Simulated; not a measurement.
# Si2As2, PBE: a self-consistent calculation at fixed positions

Program: an electronic-structure code (development build), plane waves with its own PAW datasets. The cell is a known structure type with other elements put in, then strained and with its atoms displaced. It was generated, and needn't be a real material.

## Input

Lengths are in Å, energies in eV and positions fractional. Keys for the starting density, mixing and convergence are left out.

```yaml
crystal:
  lattice:
    - [1.90986, 3.31652, -0.00275]
    - [-1.909458, 3.316288, 0.001631]
    - [-0.006197, -0.000914, 5.414599]
  atoms:
    - { symbol: Si, position: [0.05166, 0.08978, 0.95403] }
    - { symbol: Si, position: [0.948501, 0.969271, 0.452867] }
    - { symbol: As, position: [0.320584, 0.263163, 0.231043] }
    - { symbol: As, position: [0.634667, 0.650243, 0.730462] }
kpoints:
  mp_grid: { grid: [5, 5, 4], shift: [0.5, 0.5, 0.5] }
magnetization:
  spin_polarized: false
scf:
  occupations: { method: fermi_dirac, width: 0.0127 }
  lower_state_search: "off"
hamiltonian:
  pseudopotentials: { kind: paw }
  xc: pbe
basis:
  ecutwfc: 420
```

## Result

- Free energy: -10981.5421 eV per cell, -2745.3855 eV per atom (its zero depends on the PAW datasets)
- Energy extrapolated to zero smearing: -10981.5414 eV per cell
- Valence electrons: 38
- k-points at the start of the run: 50
- Spin: not polarised

Electrons near each atom are the smooth valence density's integral over a sphere (radii in Å: Si 1.40, As 1.40). The spheres may overlap, only waves up to 11 Å⁻¹ are summed, and the values aren't ionic charges.

| Atom | Electrons |
|---|---|
| Si 1 | 3.84 |
| Si 2 | 3.40 |
| As 3 | 14.44 |
| As 4 | 14.32 |

Long-wave Fourier components of the smooth valence density, as its integral over the cell times exp(-iG·r), in electrons:

| h k l | d, Å | Re | Im |
|---|---|---|---|
| 0 0 1 | 5.415 | -0.01 | -0.03 |
| 1 1 0 | 3.316 | -9.57 | -5.44 |
| 1 0 0 | 3.310 | -9.08 | -1.67 |
| 0 1 0 | 3.310 | -4.68 | -2.45 |
| 1 1 -1 | 2.829 | -15.4 | -5.50 |
| 1 1 1 | 2.828 | 13.5 | 6.83 |
| 1 0 -1 | 2.827 | 16.1 | -0.22 |
| 0 1 1 | 2.826 | -16.6 | -7.61 |
| 0 1 -1 | 2.822 | 17.7 | 2.16 |
| 1 0 1 | 2.821 | -15.3 | -4.72 |
| 0 0 2 | 2.707 | -16.8 | -3.64 |
| 1 0 -2 | 2.098 | 8.36 | -0.94 |
| 1 1 -2 | 2.098 | 8.84 | 1.31 |
| 0 1 2 | 2.097 | 4.76 | 2.59 |

This state isn't known to be the ground state.
